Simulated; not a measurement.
# Lu7In2Rh2, r2SCAN: a self-consistent calculation at fixed positions

Program: an electronic-structure code (development build), plane waves with its own PAW datasets. The cell is a known structure type with other elements put in, at an estimated volume. It was generated, and needn't be a real material.

## Input

Lengths are in Å, energies in eV and positions fractional. Keys for the starting density, mixing and convergence are left out.

```yaml
crystal:
  lattice:
    - [-1.91081477, 7.47284361, 4.64816827]
    - [3.82162954, 0.0, 0.0]
    - [1.91081477, 7.47284361, -4.64816827]
  atoms:
    - { symbol: Lu, position: [0.0008, 0.0008, 0.9992] }
    - { symbol: In, position: [0.2673, 0.7673, 0.7327] }
    - { symbol: Lu, position: [0.9094, 0.2657, 0.378] }
    - { symbol: Lu, position: [0.622, 0.2657, 0.0906] }
    - { symbol: Rh, position: [0.696, 0.9325, 0.831] }
    - { symbol: Rh, position: [0.169, 0.9325, 0.304] }
    - { symbol: Lu, position: [0.3102, 0.6267, 0.0568] }
    - { symbol: Lu, position: [0.9432, 0.6267, 0.6898] }
    - { symbol: Lu, position: [0.2868, 0.4172, 0.4524] }
    - { symbol: Lu, position: [0.5476, 0.4172, 0.7132] }
    - { symbol: In, position: [0.6611, 0.6611, 0.3389] }
kpoints:
  mp_grid: { grid: [3, 5, 3], shift: [0.0, 0.0, 0.0] }
magnetization:
  spin_polarized: false
scf:
  occupations: { method: fermi_dirac }
  lower_state_search: "off"
hamiltonian:
  pseudopotentials: { kind: paw }
  xc: r2scan
basis:
  ecutwfc: 500
```

## Result

- Free energy: -127265.9234 eV per cell, -11569.6294 eV per atom (its zero depends on the PAW datasets)
- Energy extrapolated to zero smearing: -127265.7767 eV per cell
- Valence electrons: 235
- k-points at the start of the run: 16
- Spin: not polarised

Electrons near each atom are the smooth valence density's integral over a sphere (radii in Å: Lu 1.40, In 1.40, Rh 1.40). The spheres may overlap, only waves up to 11 Å⁻¹ are summed, and the values aren't ionic charges.

| Atom | Electrons |
|---|---|
| Lu 1 | 22.75 |
| In 2 | 11.72 |
| Lu 3 | 22.85 |
| Lu 4 | 22.85 |
| Rh 5 | 16.44 |
| Rh 6 | 16.44 |
| Lu 7 | 22.94 |
| Lu 8 | 22.94 |
| Lu 9 | 22.91 |
| Lu 10 | 22.91 |
| In 11 | 11.73 |

Long-wave Fourier components of the smooth valence density, as its integral over the cell times exp(-iG·r), in electrons:

| h k l | d, Å | Re | Im |
|---|---|---|---|
| 0 0 1 | 7.894 | 6.65 | 1.36 |
| 1 0 0 | 7.894 | 6.65 | -1.36 |
| 1 0 1 | 7.473 | -29.3 | 0.00 |
| 1 0 -1 | 4.648 | 4.22 | 16.3 |
| 1 0 2 | 4.391 | 4.53 | -2.23 |
| 2 0 1 | 4.391 | 4.53 | 2.23 |
| 0 0 2 | 3.947 | -2.33 | 3.52 |
| 2 0 0 | 3.947 | -2.33 | -3.52 |
| 2 0 2 | 3.736 | -15.1 | 0.00 |
| 0 1 1 | 3.703 | 8.07 | 0.00 |
| 1 -1 0 | 3.703 | 8.07 | 0.00 |
| 0 1 0 | 3.535 | -25.1 | -3.02 |
| 1 -1 -1 | 3.535 | -25.1 | -3.02 |
| 0 1 2 | 3.195 | 13.6 | 2.13 |

This state isn't known to be the ground state.
